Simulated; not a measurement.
# Li4Co2Ge2S8, PBE: a self-consistent calculation at fixed positions

Program: an electronic-structure code (development build), plane waves with its own PAW datasets. The cell is a known structure type with other elements put in, at an estimated volume. It was generated, and needn't be a real material.

## Input

Lengths are in Å, energies in eV and positions fractional. Keys for the starting density, mixing and convergence are left out.

```yaml
crystal:
  lattice:
    - [6.158851, 0.0, 0.0]
    - [0.0, 6.523147, 0.0]
    - [0.001612, 0.0, 7.709633]
  atoms:
    - { symbol: Li, position: [0.296, 0.1626, 0.447] }
    - { symbol: Li, position: [0.796, 0.8374, 0.947] }
    - { symbol: Li, position: [0.308, 0.66, 0.207] }
    - { symbol: Li, position: [0.808, 0.34, 0.707] }
    - { symbol: Co, position: [0.7995, 0.32729, 0.2065] }
    - { symbol: Co, position: [0.2995, 0.67271, 0.7065] }
    - { symbol: Ge, position: [0.29901, 0.17253, 0.95221] }
    - { symbol: Ge, position: [0.79901, 0.82747, 0.45221] }
    - { symbol: S, position: [0.4287, 0.3297, 0.1985] }
    - { symbol: S, position: [0.9287, 0.6703, 0.6985] }
    - { symbol: S, position: [0.9231, 0.183, 0.9564] }
    - { symbol: S, position: [0.4231, 0.817, 0.4564] }
    - { symbol: S, position: [0.4177, 0.837, 0.9502] }
    - { symbol: S, position: [0.9177, 0.163, 0.4502] }
    - { symbol: S, position: [0.424, 0.342, 0.7082] }
    - { symbol: S, position: [0.924, 0.658, 0.2082] }
kpoints:
  mp_grid: { grid: [3, 3, 3], shift: [0.5, 0.0, 0.5] }
magnetization:
  spin_polarized: false
scf:
  occupations: { method: fermi_dirac, width: 0.051 }
  lower_state_search: "off"
hamiltonian:
  pseudopotentials: { kind: paw }
  xc: pbe
basis:
  ecutwfc: 420
```

## Result

- Free energy: -26886.7851 eV per cell, -1680.4241 eV per atom (its zero depends on the PAW datasets)
- Energy extrapolated to zero smearing: -26886.6710 eV per cell
- Valence electrons: 122
- k-points at the start of the run: 10
- Spin: not polarised

Electrons near each atom are the smooth valence density's integral over a sphere (radii in Å: Li 1.40, Co 1.39, Ge 1.40, S 1.32). The spheres may overlap, only waves up to 11 Å⁻¹ are summed, and the values aren't ionic charges.

| Atom | Electrons |
|---|---|
| Li 1 | 3.02 |
| Li 2 | 3.02 |
| Li 3 | 3.17 |
| Li 4 | 3.17 |
| Co 5 | 16.68 |
| Co 6 | 16.68 |
| Ge 7 | 13.10 |
| Ge 8 | 13.10 |
| S 9 | 5.38 |
| S 10 | 5.38 |
| S 11 | 5.37 |
| S 12 | 5.37 |
| S 13 | 5.36 |
| S 14 | 5.36 |
| S 15 | 5.35 |
| S 16 | 5.35 |

Long-wave Fourier components of the smooth valence density, as its integral over the cell times exp(-iG·r), in electrons:

| h k l | d, Å | Re | Im |
|---|---|---|---|
| 0 1 0 | 6.523 | -3.99 | 0.00 |
| 0 1 1 | 4.980 | -17.1 | -23.3 |
| 0 1 -1 | 4.980 | 17.1 | -23.3 |
| 1 0 1 | 4.812 | 24.9 | -20.0 |
| 1 0 -1 | 4.811 | -32.4 | -1.82 |
| 1 1 0 | 4.478 | 5.93 | -2.22 |
| 1 -1 0 | 4.478 | -5.93 | 2.22 |
| 1 1 1 | 3.873 | -11.5 | -7.93 |
| 1 -1 1 | 3.873 | -11.5 | -7.93 |
| 1 1 -1 | 3.872 | 4.24 | -12.9 |
| 1 -1 -1 | 3.872 | 4.24 | -12.9 |
| 0 0 2 | 3.855 | -6.44 | -1.90 |
| 0 1 2 | 3.319 | 31.7 | 20.7 |
| 0 1 -2 | 3.319 | 31.7 | -20.7 |

This state isn't known to be the ground state.
